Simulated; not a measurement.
# InN6Ba2Tb, r2SCAN: a self-consistent calculation at fixed positions

Program: an electronic-structure code (development build), plane waves with its own PAW datasets. The cell is a known structure type with other elements put in, at an estimated volume. It was generated, and needn't be a real material.

## Input

Lengths are in Å, energies in eV and positions fractional. Keys for the starting density, mixing and convergence are left out.

```yaml
crystal:
  lattice:
    - [0.0, 6.15371301, 0.0]
    - [6.15371301, 0.0, 0.0]
    - [3.076856, 3.076856, -4.36094215]
  atoms:
    - { symbol: In, position: [0.5, 0.5, 0.0] }
    - { symbol: "N", position: [0.292, 0.242, 0.0] }
    - { symbol: "N", position: [0.242, 0.708, 0.0] }
    - { symbol: "N", position: [0.708, 0.758, 0.0] }
    - { symbol: "N", position: [0.758, 0.292, 0.0] }
    - { symbol: Ba, position: [0.75, 0.25, 0.5] }
    - { symbol: Ba, position: [0.25, 0.75, 0.5] }
    - { symbol: "N", position: [0.271, 0.271, 0.458] }
    - { symbol: "N", position: [0.729, 0.729, 0.542] }
    - { symbol: Tb, position: [0.0, 0.0, 0.0] }
kpoints:
  mp_grid: { grid: [4, 4, 4], shift: [0.0, 0.0, 0.0] }
magnetization:
  spin_polarized: false
scf:
  occupations: { method: fermi_dirac }
  lower_state_search: standard
hamiltonian:
  pseudopotentials: { kind: paw }
  xc: r2scan
basis:
  ecutwfc: 500
```

## Result

- Free energy: -29795.4903 eV per cell, -2979.5490 eV per atom (its zero depends on the PAW datasets)
- Energy extrapolated to zero smearing: -29795.3197 eV per cell
- Valence electrons: 82
- k-points at the start of the run: 36 (the crystal's symmetry wasn't imposed)
- Spin: not polarised

Electrons near each atom are the smooth valence density's integral over a sphere (radii in Å: In 1.40, N 1.02, Ba 1.40, Tb 1.40). The spheres may overlap, only waves up to 11 Å⁻¹ are summed, and the values aren't ionic charges.

| Atom | Electrons |
|---|---|
| In 1 | 12.53 |
| N 2 | 4.62 |
| N 3 | 4.62 |
| N 4 | 4.62 |
| N 5 | 4.62 |
| Ba 6 | 7.36 |
| Ba 7 | 7.36 |
| N 8 | 4.63 |
| N 9 | 4.63 |
| Tb 10 | 16.97 |

Long-wave Fourier components of the smooth valence density, as its integral over the cell times exp(-iG·r), in electrons:

| h k l | d, Å | Re | Im |
|---|---|---|---|
| 0 1 0 | 5.028 | 2.05 | 0.00 |
| 1 0 0 | 5.028 | 2.05 | 0.00 |
| 0 1 1 | 5.028 | 2.05 | 0.00 |
| 1 0 1 | 5.028 | 2.05 | 0.00 |
| 0 0 1 | 4.361 | 21.4 | 0.00 |
| 1 -1 0 | 4.351 | 20.9 | 0.00 |
| 1 1 1 | 4.351 | 20.9 | 0.00 |
| 1 1 0 | 3.080 | 19.6 | 0.00 |
| 1 -1 1 | 3.080 | 19.6 | 0.00 |
| 1 -1 -1 | 3.080 | 19.6 | 0.00 |
| 1 1 2 | 3.080 | 19.6 | 0.00 |
| 0 2 1 | 3.077 | 20.5 | 0.00 |
| 2 0 1 | 3.077 | 20.5 | 0.00 |
| 0 1 -1 | 2.629 | 4.74 | 0.00 |

This state isn't known to be the ground state.
